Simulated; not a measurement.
# DyNi3, PBE: a self-consistent calculation at fixed positions

Program: an electronic-structure code (development build), plane waves with its own PAW datasets. The cell is a known structure type with other elements put in, at an estimated volume. It was generated, and needn't be a real material.

## Input

Lengths are in Å, energies in eV and positions fractional. Keys for the starting density, mixing and convergence are left out.

```yaml
crystal:
  lattice:
    - [3.83927046, 0.0, 0.0]
    - [0.0, 3.83927046, 0.0]
    - [0.0, 0.0, 3.83927046]
  atoms:
    - { symbol: Dy, position: [0.0, 0.0, 0.0] }
    - { symbol: Ni, position: [0.0, 0.5, 0.5] }
    - { symbol: Ni, position: [0.5, 0.0, 0.5] }
    - { symbol: Ni, position: [0.5, 0.5, 0.0] }
kpoints:
  mp_grid: { grid: [5, 5, 5], shift: [0.0, 0.0, 0.0] }
magnetization:
  spin_polarized: true
  magnetic_field: 5.42
scf:
  occupations: { method: fermi_dirac }
hamiltonian:
  pseudopotentials: { kind: paw }
  xc: pbe
basis:
  ecutwfc: 420
```

## Result

- Free energy: -28125.4045 eV per cell, -7031.3511 eV per atom (its zero depends on the PAW datasets)
- Energy extrapolated to zero smearing: -28125.2812 eV per cell
- Valence electrons: 74
- k-points at the start of the run: 63 (the crystal's symmetry wasn't imposed)
- Spin: collinear
- Total spin moment of the cell: about 5.4 μB

Electrons near each atom are the smooth valence density's integral over a sphere (radii in Å: Dy 1.40, Ni 1.38). The spheres may overlap, only waves up to 11 Å⁻¹ are summed, and the values aren't ionic charges. The spin moments are the program's own, from other spheres that don't overlap.

| Atom | Electrons | Spin moment, μB |
|---|---|---|
| Dy 1 | 18.20 | 4.87 |
| Ni 2 | 17.72 | 0.18 |
| Ni 3 | 17.72 | 0.18 |
| Ni 4 | 17.72 | 0.18 |

Long-wave Fourier components of the smooth valence density, as its integral over the cell times exp(-iG·r), in electrons:

| h k l | d, Å | Re | Im |
|---|---|---|---|
| 0 0 1 | 3.839 | -0.39 | 0.00 |
| 0 1 0 | 3.839 | -0.39 | 0.00 |
| 1 0 0 | 3.839 | -0.39 | 0.00 |
| 0 1 1 | 2.715 | -1.31 | 0.00 |
| 0 1 -1 | 2.715 | -1.31 | 0.00 |
| 1 0 1 | 2.715 | -1.31 | 0.00 |
| 1 0 -1 | 2.715 | -1.31 | 0.00 |
| 1 1 0 | 2.715 | -1.31 | 0.00 |
| 1 -1 0 | 2.715 | -1.31 | 0.00 |
| 1 1 1 | 2.217 | 43.6 | 0.00 |
| 1 1 -1 | 2.217 | 43.6 | 0.00 |
| 1 -1 1 | 2.217 | 43.6 | 0.00 |
| 1 -1 -1 | 2.217 | 43.6 | 0.00 |
| 0 0 2 | 1.920 | 38.4 | 0.00 |

This state isn't known to be the ground state. An open f shell has many self-consistent states, and a run often ends in a higher one.
